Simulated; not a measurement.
# Sn2Ti2Pt2, PBE: a self-consistent calculation at fixed positions

Program: an electronic-structure code (development build), plane waves with its own PAW datasets. The cell is strained, with displaced atoms. It was generated, and needn't be a real material.

## Input

Lengths are in Å, energies in eV and positions fractional. Keys for the starting density, mixing and convergence are left out.

```yaml
crystal:
  lattice:
    - [-3.041135, 0.114021, 3.254326]
    - [3.00837, -0.106521, 3.221561]
    - [-0.220542, 5.910134, 0.0075]
  atoms:
    - { symbol: Sn, position: [0.992312, 0.027377, 0.481666] }
    - { symbol: Sn, position: [0.496702, 0.516626, 0.994495] }
    - { symbol: Ti, position: [0.013473, 0.008635, 0.993561] }
    - { symbol: Ti, position: [0.501269, 0.476443, 0.514802] }
    - { symbol: Pt, position: [0.998975, 0.502091, 0.251891] }
    - { symbol: Pt, position: [0.461283, 0.991556, 0.751357] }
kpoints:
  mp_grid: { grid: [4, 4, 3], shift: [0.5, 0.0, 0.0] }
magnetization:
  spin_polarized: true
  magnetic_field: 2.01
scf:
  occupations: { method: methfessel_paxton, width: 0.1222 }
hamiltonian:
  pseudopotentials: { kind: paw }
  xc: pbe
basis:
  ecutwfc: 420
```

## Result

- Free energy: -42097.8216 eV per cell, -7016.3036 eV per atom (its zero depends on the PAW datasets)
- Energy extrapolated to zero smearing: -42097.8216 eV per cell
- Valence electrons: 88
- k-points at the start of the run: 24
- Spin: collinear, with every site's spin moment under 0.01 μB

Electrons near each atom are the smooth valence density's integral over a sphere (radii in Å: Sn 1.40, Ti 1.40, Pt 1.40). The spheres may overlap, only waves up to 11 Å⁻¹ are summed, and the values aren't ionic charges.

| Atom | Electrons |
|---|---|
| Sn 1 | 12.57 |
| Sn 2 | 12.54 |
| Ti 3 | 11.01 |
| Ti 4 | 10.93 |
| Pt 5 | 17.32 |
| Pt 6 | 17.36 |

Long-wave Fourier components of the smooth valence density, as the integral over the cell of the density times exp(-iG·r), in electrons:

| h k l | d, Å | Re | Im |
|---|---|---|---|
| 0 0 1 | 5.898 | 0.05 | 0.41 |
| 1 0 0 | 4.439 | 0.39 | -3.76 |
| 0 1 0 | 4.393 | -0.04 | -1.63 |
| 1 0 1 | 3.645 | 0.72 | -28.3 |
| 0 1 -1 | 3.615 | -1.30 | -20.0 |
| 1 0 -1 | 3.456 | -5.53 | 24.4 |
| 0 1 1 | 3.438 | -2.35 | 25.8 |
| 1 1 0 | 3.238 | 9.82 | -5.14 |
| 1 -1 0 | 3.018 | 8.98 | -0.85 |
| 0 0 2 | 2.949 | 8.62 | 2.06 |
| 1 1 1 | 2.841 | 3.08 | -0.91 |
| 1 1 -1 | 2.836 | -2.80 | -2.44 |
| 1 -1 1 | 2.771 | 2.32 | 0.61 |
| 1 -1 -1 | 2.610 | -1.59 | -0.34 |

This state isn't known to be the ground state.
